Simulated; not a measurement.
# Br6Ti2Cs2, a composed functional: a self-consistent calculation at fixed positions

Program: an electronic-structure code (development build), plane waves with its own PAW datasets. The cell matches entry 8103963 of the Crystallography Open Database, at 1.010 times its volume per atom.

## Input

Lengths are in Å, energies in eV and positions fractional. Keys for the starting density, mixing and convergence are left out.

```yaml
crystal:
  lattice:
    - [3.840152, 6.651338, 0.0]
    - [-3.840152, 6.651338, 0.0]
    - [0.0, 0.0, 6.37718]
  atoms:
    - { symbol: Br, position: [0.163, 0.163, 0.25] }
    - { symbol: Br, position: [0.837, 0.326, 0.75] }
    - { symbol: Br, position: [0.674, 0.163, 0.25] }
    - { symbol: Br, position: [0.837, 0.837, 0.75] }
    - { symbol: Br, position: [0.163, 0.674, 0.25] }
    - { symbol: Br, position: [0.326, 0.837, 0.75] }
    - { symbol: Ti, position: [0.0, 0.0, 0.0] }
    - { symbol: Ti, position: [0.0, 0.0, 0.5] }
    - { symbol: Cs, position: [0.3333, 0.3334, 0.75] }
    - { symbol: Cs, position: [0.6666, 0.6667, 0.25] }
kpoints:
  mp_grid: { grid: [3, 3, 3], shift: [0.0, 0.0, 0.5] }
magnetization:
  spin_polarized: false
scf:
  occupations: { method: fermi_dirac }
  lower_state_search: "off"
hamiltonian:
  pseudopotentials: { kind: paw }
  xc: { exchange: r2scan, correlation: pbe }
basis:
  ecutwfc: 500
```

## Result

- Free energy: -33149.8236 eV per cell, -3314.9824 eV per atom (its zero depends on the PAW datasets)
- Energy extrapolated to zero smearing: -33149.6004 eV per cell
- Valence electrons: 84
- k-points at the start of the run: 8
- Spin: not polarised

Electrons near each atom are the smooth valence density's integral over a sphere (radii in Å: Br 1.40, Ti 1.40, Cs 1.40). The spheres may overlap, only waves up to 11 Å⁻¹ are summed, and the values aren't ionic charges.

| Atom | Electrons |
|---|---|
| Br 1 | 6.18 |
| Br 2 | 6.18 |
| Br 3 | 6.18 |
| Br 4 | 6.18 |
| Br 5 | 6.18 |
| Br 6 | 6.18 |
| Ti 7 | 10.68 |
| Ti 8 | 10.68 |
| Cs 9 | 6.69 |
| Cs 10 | 6.69 |

Long-wave Fourier components of the smooth valence density, as its integral over the cell times exp(-iG·r), in electrons:

| h k l | d, Å | Re | Im |
|---|---|---|---|
| 0 1 0 | 6.651 | 21.0 | 0.00 |
| 1 0 0 | 6.651 | 21.0 | 0.00 |
| 1 1 0 | 6.651 | 21.0 | 0.00 |
| 0 1 1 | 4.603 | 1.28 | 0.00 |
| 0 1 -1 | 4.603 | -1.28 | 0.00 |
| 1 0 1 | 4.603 | 1.28 | 0.00 |
| 1 0 -1 | 4.603 | -1.28 | 0.00 |
| 1 1 1 | 4.603 | -1.28 | 0.00 |
| 1 1 -1 | 4.603 | 1.28 | 0.00 |
| 1 -1 0 | 3.840 | 17.7 | 0.01 |
| 1 2 0 | 3.840 | 17.7 | 0.00 |
| 2 1 0 | 3.840 | 17.7 | 0.00 |
| 0 2 0 | 3.326 | 1.89 | 0.00 |
| 2 0 0 | 3.326 | 1.89 | 0.00 |

This state isn't known to be the ground state.
